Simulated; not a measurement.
# Sn2Li5, r2SCAN: a self-consistent calculation at fixed positions

Program: an electronic-structure code (development build), plane waves with its own PAW datasets. The cell is strained, with displaced atoms. It was generated, and needn't be a real material.

## Input

Lengths are in Å, energies in eV and positions fractional. Keys for the starting density, mixing and convergence are left out.

```yaml
crystal:
  lattice:
    - [2.351722, 4.042256, 0.006184]
    - [-2.285851, 4.004225, 0.002305]
    - [-0.016546, -2.675326, 6.496705]
  atoms:
    - { symbol: Sn, position: [0.056946, 0.112418, 0.246946] }
    - { symbol: Sn, position: [0.881251, 0.902247, 0.805208] }
    - { symbol: Li, position: [0.482495, 0.520626, 0.514315] }
    - { symbol: Li, position: [0.232987, 0.261891, 0.658046] }
    - { symbol: Li, position: [0.759838, 0.883623, 0.365886] }
    - { symbol: Li, position: [0.352537, 0.37488, 0.048602] }
    - { symbol: Li, position: [0.70044, 0.658685, 0.971414] }
kpoints:
  mp_grid: { grid: [5, 5, 3], shift: [0.5, 0.0, 0.5] }
magnetization:
  spin_polarized: false
scf:
  occupations: { method: fermi_dirac, width: 0.0836 }
  lower_state_search: "off"
hamiltonian:
  pseudopotentials: { kind: paw }
  xc: r2scan
basis:
  ecutwfc: 500
```

## Result

- Free energy: -13105.1963 eV per cell, -1872.1709 eV per atom (its zero depends on the PAW datasets)
- Energy extrapolated to zero smearing: -13105.1816 eV per cell
- Valence electrons: 43
- k-points at the start of the run: 38
- Spin: not polarised

Electrons near each atom are the smooth valence density's integral over a sphere (radii in Å: Sn 1.40, Li 1.40). The spheres may overlap, only waves up to 11 Å⁻¹ are summed, and the values aren't ionic charges.

| Atom | Electrons |
|---|---|
| Sn 1 | 12.35 |
| Sn 2 | 12.38 |
| Li 3 | 2.55 |
| Li 4 | 2.87 |
| Li 5 | 2.81 |
| Li 6 | 2.71 |
| Li 7 | 2.82 |

Long-wave Fourier components of the smooth valence density, as its integral over the cell times exp(-iG·r), in electrons:

| h k l | d, Å | Re | Im |
|---|---|---|---|
| 0 0 1 | 6.500 | 3.71 | -0.57 |
| 1 0 0 | 3.964 | 13.1 | 3.40 |
| 1 1 -1 | 3.938 | 14.8 | 6.20 |
| 0 1 0 | 3.908 | 12.4 | -0.89 |
| 1 0 -1 | 3.734 | 9.69 | 4.71 |
| 1 1 0 | 3.721 | 3.75 | 3.01 |
| 0 1 -1 | 3.693 | 10.8 | 3.19 |
| 0 0 2 | 3.250 | -11.4 | 4.73 |
| 1 0 1 | 3.117 | -3.90 | 0.28 |
| 1 1 -2 | 3.099 | 1.44 | 0.07 |
| 0 1 1 | 3.087 | -7.07 | 0.73 |
| 1 0 -2 | 2.804 | -6.40 | -4.56 |
| 1 1 1 | 2.803 | -12.7 | -0.97 |
| 0 1 -2 | 2.789 | -7.27 | -3.15 |

This state isn't known to be the ground state.
